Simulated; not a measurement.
# Cr2Fe2O6, a composed functional: a self-consistent calculation at fixed positions

Program: an electronic-structure code (development build), plane waves with its own PAW datasets. The cell is strained, with displaced atoms. It was generated, and needn't be a real material.

## Input

Lengths are in Å, energies in eV and positions fractional. Keys for the starting density, mixing and convergence are left out.

```yaml
crystal:
  lattice:
    - [2.486586, 4.376681, 0.160553]
    - [-2.650193, 4.471139, 0.165164]
    - [-2.599884, 1.694249, 5.043298]
  atoms:
    - { symbol: Cr, position: [0.313448, 0.37796, 0.024883] }
    - { symbol: Cr, position: [0.630031, 0.716448, 0.94162] }
    - { symbol: Fe, position: [0.154788, 0.629348, 0.470358] }
    - { symbol: Fe, position: [0.867788, 0.240166, 0.572984] }
    - { symbol: O, position: [0.600345, 0.105324, 0.798229] }
    - { symbol: O, position: [0.296973, 0.778502, 0.784743] }
    - { symbol: O, position: [0.901373, 0.518218, 0.761834] }
    - { symbol: O, position: [0.43643, 0.8508, 0.206757] }
    - { symbol: O, position: [0.722508, 0.180597, 0.2399] }
    - { symbol: O, position: [0.046639, 0.522442, 0.219541] }
kpoints:
  mp_grid: { grid: [4, 5, 4], shift: [0.0, 0.0, 0.0] }
magnetization:
  spin_polarized: false
scf:
  occupations: { method: gaussian, width: 0.0212 }
  lower_state_search: "off"
hamiltonian:
  pseudopotentials: { kind: paw }
  xc: { exchange: { slater: 0.67, rpw86: 0.33 }, correlation: pbe }
basis:
  ecutwfc: 420
```

## Result

- Free energy: -18851.4716 eV per cell, -1885.1472 eV per atom (its zero depends on the PAW datasets)
- Energy extrapolated to zero smearing: -18851.4697 eV per cell
- Valence electrons: 96
- k-points at the start of the run: 42
- Spin: not polarised

Electrons near each atom are the smooth valence density's integral over a sphere (radii in Å: Cr 1.40, Fe 1.40, O 0.95). The spheres may overlap, only waves up to 11 Å⁻¹ are summed, and the values aren't ionic charges.

| Atom | Electrons |
|---|---|
| Cr 1 | 14.20 |
| Cr 2 | 14.96 |
| Fe 3 | 15.33 |
| Fe 4 | 15.39 |
| O 5 | 5.67 |
| O 6 | 5.72 |
| O 7 | 5.53 |
| O 8 | 5.47 |
| O 9 | 5.47 |
| O 10 | 5.58 |

Long-wave Fourier components of the smooth valence density, as its integral over the cell times exp(-iG·r), in electrons:

| h k l | d, Å | Re | Im |
|---|---|---|---|
| 0 0 1 | 4.977 | 2.47 | 5.74 |
| 0 1 1 | 4.362 | -0.75 | 8.07 |
| 1 0 0 | 4.234 | 2.28 | -0.55 |
| 1 1 0 | 4.153 | -0.18 | 5.94 |
| 1 1 1 | 3.924 | -10.8 | -0.99 |
| 0 1 0 | 3.800 | -17.6 | 2.17 |
| 1 0 -1 | 3.713 | -17.0 | -0.94 |
| 0 1 2 | 2.928 | -32.2 | -1.38 |
| 1 0 1 | 2.889 | -31.8 | -0.83 |
| 1 1 -1 | 2.755 | -27.0 | -5.04 |
| 1 2 1 | 2.594 | 19.8 | 5.77 |
| 1 -1 -1 | 2.567 | 24.6 | -0.85 |
| 1 1 2 | 2.559 | -1.40 | 1.53 |
| 2 1 0 | 2.513 | 23.8 | 5.50 |

This state isn't known to be the ground state.
